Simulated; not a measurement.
# Ga8H4Ge4Ca4Ni8Al4, r2SCAN: a self-consistent calculation at fixed positions

Program: an electronic-structure code (development build), plane waves with its own PAW datasets. The cell is a stack of two films. It was generated, and needn't be a real material.

## Input

Lengths are in Å, energies in eV and positions fractional. Keys for the starting density, mixing and convergence are left out.

```yaml
crystal:
  lattice:
    - [4.083687, 0.013966, 0.043944]
    - [2.053936, 3.520492, 0.020437]
    - [0.356589, -0.014379, 32.747839]
  atoms:
    - { symbol: Ga, position: [0.52597, 0.616623, 0.051817] }
    - { symbol: Ga, position: [0.525019, 0.568935, 0.19289] }
    - { symbol: Ga, position: [0.517744, 0.599466, 0.335598] }
    - { symbol: Ga, position: [0.532654, 0.596714, 0.479311] }
    - { symbol: H, position: [0.519431, 0.619097, 0.100482] }
    - { symbol: H, position: [0.545683, 0.586271, 0.244374] }
    - { symbol: H, position: [0.536477, 0.576157, 0.385607] }
    - { symbol: H, position: [0.578048, 0.582475, 0.528009] }
    - { symbol: Ge, position: [0.214257, 0.225012, 0.032186] }
    - { symbol: Ge, position: [0.194598, 0.27941, 0.171111] }
    - { symbol: Ge, position: [0.183867, 0.226055, 0.315511] }
    - { symbol: Ge, position: [0.197994, 0.262932, 0.456664] }
    - { symbol: Ca, position: [0.867116, 0.926984, 0.109654] }
    - { symbol: Ca, position: [0.898942, 0.89787, 0.253698] }
    - { symbol: Ca, position: [0.868521, 0.902595, 0.397798] }
    - { symbol: Ca, position: [0.855552, 0.916046, 0.539346] }
    - { symbol: Ni, position: [0.279581, 0.032215, 0.598097] }
    - { symbol: Ni, position: [0.620641, 0.430321, 0.702691] }
    - { symbol: Ni, position: [0.951349, 0.711555, 0.802845] }
    - { symbol: Ni, position: [0.278828, 0.066961, 0.906259] }
    - { symbol: Ni, position: [0.95129, 0.721596, 0.649395] }
    - { symbol: Ni, position: [0.292182, 0.055153, 0.749818] }
    - { symbol: Ni, position: [0.577787, 0.420373, 0.852499] }
    - { symbol: Ni, position: [0.957455, 0.763448, 0.951562] }
    - { symbol: Al, position: [0.6673, 0.35399, 0.624887] }
    - { symbol: Al, position: [0.941599, 0.768731, 0.72696] }
    - { symbol: Al, position: [0.295179, 0.070452, 0.826106] }
    - { symbol: Al, position: [0.6335, 0.379299, 0.926934] }
    - { symbol: Ga, position: [0.287662, 0.064116, 0.672807] }
    - { symbol: Ga, position: [0.600378, 0.399647, 0.774581] }
    - { symbol: Ga, position: [0.934755, 0.733704, 0.879478] }
    - { symbol: Ga, position: [0.285345, 0.070412, 0.973361] }
kpoints:
  mp_grid: { grid: [5, 5, 1], shift: [0.0, 0.5, 0.5] }
magnetization:
  spin_polarized: false
scf:
  occupations: { method: fermi_dirac }
  lower_state_search: "off"
hamiltonian:
  pseudopotentials: { kind: paw }
  xc: r2scan
basis:
  ecutwfc: 500
```

## Result

- Free energy: -103819.2263 eV per cell, -3244.3508 eV per atom (its zero depends on the PAW datasets)
- Energy extrapolated to zero smearing: -103819.0808 eV per cell
- Valence electrons: 360
- k-points at the start of the run: 13
- Spin: not polarised

Electrons near each atom are the smooth valence density's integral over a sphere (radii in Å: Ga 1.40, H 0.66, Ge 1.40, Ca 1.40, Ni 1.38, Al 1.40). The spheres may overlap, only waves up to 11 Å⁻¹ are summed, and the values aren't ionic charges.

| Atom | Electrons |
|---|---|
| Ga 1 | 12.51 |
| Ga 2 | 12.36 |
| Ga 3 | 12.41 |
| Ga 4 | 12.41 |
| H 5 | 0.72 |
| H 6 | 0.70 |
| H 7 | 0.71 |
| H 8 | 0.71 |
| Ge 9 | 13.60 |
| Ge 10 | 13.17 |
| Ge 11 | 13.18 |
| Ge 12 | 13.16 |
| Ca 13 | 8.46 |
| Ca 14 | 8.45 |
| Ca 15 | 8.46 |
| Ca 16 | 8.51 |
| Ni 17 | 17.62 |
| Ni 18 | 17.95 |
| Ni 19 | 17.97 |
| Ni 20 | 18.12 |
| Ni 21 | 17.85 |
| Ni 22 | 17.99 |
| Ni 23 | 17.93 |
| Ni 24 | 17.97 |
| Al 25 | 2.38 |
| Al 26 | 2.51 |
| Al 27 | 2.44 |
| Al 28 | 2.53 |
| Ga 29 | 12.44 |
| Ga 30 | 12.48 |
| Ga 31 | 12.48 |
| Ga 32 | 12.88 |

Long-wave Fourier components of the smooth valence density, as its integral over the cell times exp(-iG·r), in electrons:

| h k l | d, Å | Re | Im |
|---|---|---|---|
| 0 0 1 | 32.742 | 25.4 | 68.5 |
| 0 0 2 | 16.371 | -20.6 | 16.1 |
| 0 0 3 | 10.914 | 11.9 | 3.07 |
| 0 0 4 | 8.185 | -3.70 | 21.9 |
| 0 0 5 | 6.548 | -7.78 | -4.40 |
| 0 0 6 | 5.457 | 20.8 | 9.54 |
| 0 0 7 | 4.677 | -21.7 | -45.5 |
| 0 0 8 | 4.093 | -27.9 | 3.04 |
| 0 0 9 | 3.638 | 5.51 | 3.59 |
| 1 1 0 | 3.541 | -20.7 | -28.1 |
| 1 1 1 | 3.527 | -12.6 | 6.77 |
| 1 0 0 | 3.520 | -5.30 | -36.9 |
| 1 1 -1 | 3.513 | -2.26 | 13.0 |
| 0 1 0 | 3.513 | 5.98 | 6.23 |

This state isn't known to be the ground state.
